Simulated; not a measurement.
# RhLiO2, a composed functional: a self-consistent calculation at fixed positions

Program: an electronic-structure code (development build), plane waves with its own PAW datasets. The cell is strained, with displaced atoms. It was generated, and needn't be a real material.

## Input

Lengths are in Å, energies in eV and positions fractional. Keys for the starting density, mixing and convergence are left out.

```yaml
crystal:
  lattice:
    - [2.977529, -0.002088, 0.004752]
    - [-1.490572, 2.567478, -0.017423]
    - [-1.481866, 0.829099, 4.693543]
  atoms:
    - { symbol: Rh, position: [0.978533, 0.038863, 0.961808], spin: 1.0 }
    - { symbol: Li, position: [0.498266, 0.518435, 0.475002], spin: 0.0 }
    - { symbol: O, position: [0.286255, 0.770946, 0.757477], spin: 0.0 }
    - { symbol: O, position: [0.746921, 0.279066, 0.229566], spin: 0.0 }
kpoints:
  mp_grid: { grid: [4, 4, 2], shift: [0, 0, 0] }
magnetization:
  spin_polarized: true
scf:
  occupations: { method: fermi_dirac }
hamiltonian:
  pseudopotentials: { kind: paw }
  xc: { preset: r2scan0, exx: 0.195 }
basis:
  ecutwfc: 500
```

## Result

The hybrid ran on the mesh above. Its free energy and density were then corrected to a 7×7×4 mesh, by adding the change that an r2SCAN run showed between the two meshes.

- Free energy: -7756.0121 eV per cell, -1939.0030 eV per atom (its zero depends on the PAW datasets)
- Valence electrons: 32
- k-points at the start of the run: 20
- Spin: collinear, with every site's spin moment under 0.01 μB

Electrons near each atom are the smooth valence density's integral over a sphere (radii in Å: Rh 1.40, Li 1.40, O 0.95). The spheres may overlap, only waves up to 11 Å⁻¹ are summed, and the values aren't ionic charges.

| Atom | Electrons |
|---|---|
| Rh 1 | 16.86 |
| Li 2 | 3.36 |
| O 3 | 5.86 |
| O 4 | 5.73 |

Long-wave Fourier components of the smooth valence density, as the integral over the cell of the density times exp(-iG·r), in electrons:

| h k l | d, Å | Re | Im |
|---|---|---|---|
| 0 0 1 | 4.701 | 11.9 | 2.87 |
| 1 -1 -1 | 2.531 | 7.79 | 1.30 |
| 1 0 0 | 2.531 | 6.35 | 1.28 |
| 0 1 0 | 2.530 | 6.94 | -1.97 |
| 1 -1 0 | 2.427 | 2.16 | 3.04 |
| 1 0 -1 | 2.420 | 2.75 | -0.06 |
| 0 1 1 | 2.402 | 2.77 | 0.92 |
| 0 0 2 | 2.350 | 1.73 | 3.81 |
| 0 1 -1 | 2.087 | 14.0 | -5.00 |
| 1 0 1 | 2.076 | 14.3 | 2.47 |
| 1 -1 -2 | 2.072 | 14.8 | -1.19 |
| 1 -1 1 | 1.911 | 2.40 | 3.09 |
| 1 0 -2 | 1.904 | 4.25 | -1.63 |
| 0 1 2 | 1.887 | 3.77 | 1.20 |

This state isn't known to be the ground state.
